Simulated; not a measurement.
# Cd6Te2Ge3, PBE: a self-consistent calculation at fixed positions

Program: an electronic-structure code (development build), plane waves with its own PAW datasets. The cell is a known structure type with other elements put in, then strained and with its atoms displaced. It was generated, and needn't be a real material.

## Input

Lengths are in Å, energies in eV and positions fractional. Keys for the starting density, mixing and convergence are left out.

```yaml
crystal:
  lattice:
    - [8.453063, -0.026051, -0.000414]
    - [-4.249093, 7.384464, -0.021417]
    - [-0.00022, -0.013291, 4.497909]
  atoms:
    - { symbol: Cd, position: [0.19159, 0.012432, 0.993425] }
    - { symbol: Cd, position: [0.836766, 0.81473, 0.998887] }
    - { symbol: Cd, position: [0.998264, 0.190738, 0.011783] }
    - { symbol: Te, position: [0.345358, 0.682139, 0.009573] }
    - { symbol: Te, position: [0.675531, 0.343942, 0.014796] }
    - { symbol: Ge, position: [0.387551, 0.996295, 0.48806] }
    - { symbol: Ge, position: [0.610663, 0.594335, 0.502769] }
    - { symbol: Ge, position: [0.014594, 0.384475, 0.525369] }
    - { symbol: Cd, position: [0.702597, 0.995991, 0.485009] }
    - { symbol: Cd, position: [0.300618, 0.276678, 0.486137] }
    - { symbol: Cd, position: [0.005475, 0.730939, 0.50718] }
kpoints:
  mp_grid: { grid: [3, 3, 4], shift: [0.5, 0.0, 0.0] }
magnetization:
  spin_polarized: false
scf:
  occupations: { method: fermi_dirac }
  lower_state_search: "off"
hamiltonian:
  pseudopotentials: { kind: paw }
  xc: pbe
basis:
  ecutwfc: 420
```

## Result

- Free energy: -76368.8983 eV per cell, -6942.6271 eV per atom (its zero depends on the PAW datasets)
- Energy extrapolated to zero smearing: -76368.7978 eV per cell
- Valence electrons: 194
- k-points at the start of the run: 19
- Spin: not polarised

Electrons near each atom are the smooth valence density's integral over a sphere (radii in Å: Cd 1.40, Te 1.40, Ge 1.40). The spheres may overlap, only waves up to 11 Å⁻¹ are summed, and the values aren't ionic charges.

| Atom | Electrons |
|---|---|
| Cd 1 | 18.85 |
| Cd 2 | 18.81 |
| Cd 3 | 18.81 |
| Te 4 | 13.89 |
| Te 5 | 13.91 |
| Ge 6 | 12.68 |
| Ge 7 | 12.60 |
| Ge 8 | 12.59 |
| Cd 9 | 18.69 |
| Cd 10 | 18.74 |
| Cd 11 | 18.70 |

Long-wave Fourier components of the smooth valence density, as its integral over the cell times exp(-iG·r), in electrons:

| h k l | d, Å | Re | Im |
|---|---|---|---|
| 0 1 0 | 7.371 | 24.2 | -1.01 |
| 1 -1 0 | 7.353 | 22.7 | -5.46 |
| 1 0 0 | 7.314 | 20.5 | -2.12 |
| 0 0 1 | 4.498 | -9.84 | -3.37 |
| 1 -2 0 | 4.260 | -14.2 | -3.83 |
| 1 1 0 | 4.237 | -10.2 | -7.02 |
| 2 -1 0 | 4.226 | -8.12 | 3.98 |
| 0 1 -1 | 3.850 | 13.7 | 2.27 |
| 1 -1 1 | 3.842 | 13.7 | 0.51 |
| 1 0 -1 | 3.837 | 16.8 | -2.52 |
| 1 -1 -1 | 3.832 | 10.8 | 1.63 |
| 0 1 1 | 3.829 | 9.11 | -2.61 |
| 1 0 1 | 3.826 | 17.8 | 4.91 |
| 0 2 0 | 3.686 | -15.8 | 3.65 |

This state isn't known to be the ground state.
